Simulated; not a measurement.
# PtNa2Cl6, LDA with spin-orbit coupling: a self-consistent calculation at fixed positions

Program: an electronic-structure code (development build), plane waves with its own PAW datasets. The cell is a known structure type with other elements put in, at an estimated volume. It was generated, and needn't be a real material.

## Input

Lengths are in Å, energies in eV and positions fractional. Keys for the starting density, mixing and convergence are left out.

```yaml
crystal:
  lattice:
    - [0.0, 4.690408, 4.690408]
    - [4.690408, 0.0, 4.690408]
    - [4.690408, 4.690408, 0.0]
  atoms:
    - { symbol: Pt, position: [0.0, 0.0, 0.0] }
    - { symbol: Na, position: [0.25, 0.25, 0.25] }
    - { symbol: Na, position: [0.75, 0.75, 0.75] }
    - { symbol: Cl, position: [0.765, 0.235, 0.235] }
    - { symbol: Cl, position: [0.235, 0.765, 0.235] }
    - { symbol: Cl, position: [0.235, 0.765, 0.765] }
    - { symbol: Cl, position: [0.765, 0.235, 0.765] }
    - { symbol: Cl, position: [0.235, 0.235, 0.765] }
    - { symbol: Cl, position: [0.765, 0.765, 0.235] }
kpoints:
  mp_grid: { grid: [4, 4, 4], shift: [0.0, 0.0, 0.0] }
magnetization:
  noncollinear: true
  spin_orbit: true
scf:
  occupations: { method: fermi_dirac }
hamiltonian:
  pseudopotentials: { kind: paw_fr }
  xc: lda
basis:
  ecutwfc: 420
```

## Result

- Free energy: -21484.7627 eV per cell, -2387.1959 eV per atom (its zero depends on the PAW datasets)
- Energy extrapolated to zero smearing: -21484.7627 eV per cell
- Valence electrons: 78
- k-points at the start of the run: 8
- Spin: spinor wavefunctions, with every site's spin moment under 0.01 μB

Electrons near each atom are the smooth valence density's integral over a sphere (radii in Å: Pt 1.40, Na 1.40, Cl 1.28). The spheres may overlap, only waves up to 11 Å⁻¹ are summed, and the values aren't ionic charges.

| Atom | Electrons |
|---|---|
| Pt 1 | 17.82 |
| Na 2 | 8.08 |
| Na 3 | 8.08 |
| Cl 4 | 6.31 |
| Cl 5 | 6.31 |
| Cl 6 | 6.31 |
| Cl 7 | 6.31 |
| Cl 8 | 6.31 |
| Cl 9 | 6.31 |

Long-wave Fourier components of the smooth valence density, as its integral over the cell times exp(-iG·r), in electrons:

| h k l | d, Å | Re | Im |
|---|---|---|---|
| 0 0 1 | 5.416 | 18.2 | 0.00 |
| 0 1 0 | 5.416 | 18.2 | 0.00 |
| 1 0 0 | 5.416 | 18.2 | 0.00 |
| 1 1 1 | 5.416 | 18.2 | 0.00 |
| 0 1 1 | 4.690 | 9.71 | 0.00 |
| 1 0 1 | 4.690 | 9.71 | 0.00 |
| 1 1 0 | 4.690 | 9.71 | 0.00 |
| 0 1 -1 | 3.317 | 17.5 | 0.00 |
| 1 0 -1 | 3.317 | 17.5 | 0.00 |
| 1 1 2 | 3.317 | 17.5 | 0.00 |
| 1 -1 0 | 3.317 | 17.5 | 0.00 |
| 1 2 1 | 3.317 | 17.5 | 0.00 |
| 2 1 1 | 3.317 | 17.5 | 0.00 |
| 0 1 2 | 2.828 | 9.56 | 0.00 |

This state isn't known to be the ground state.
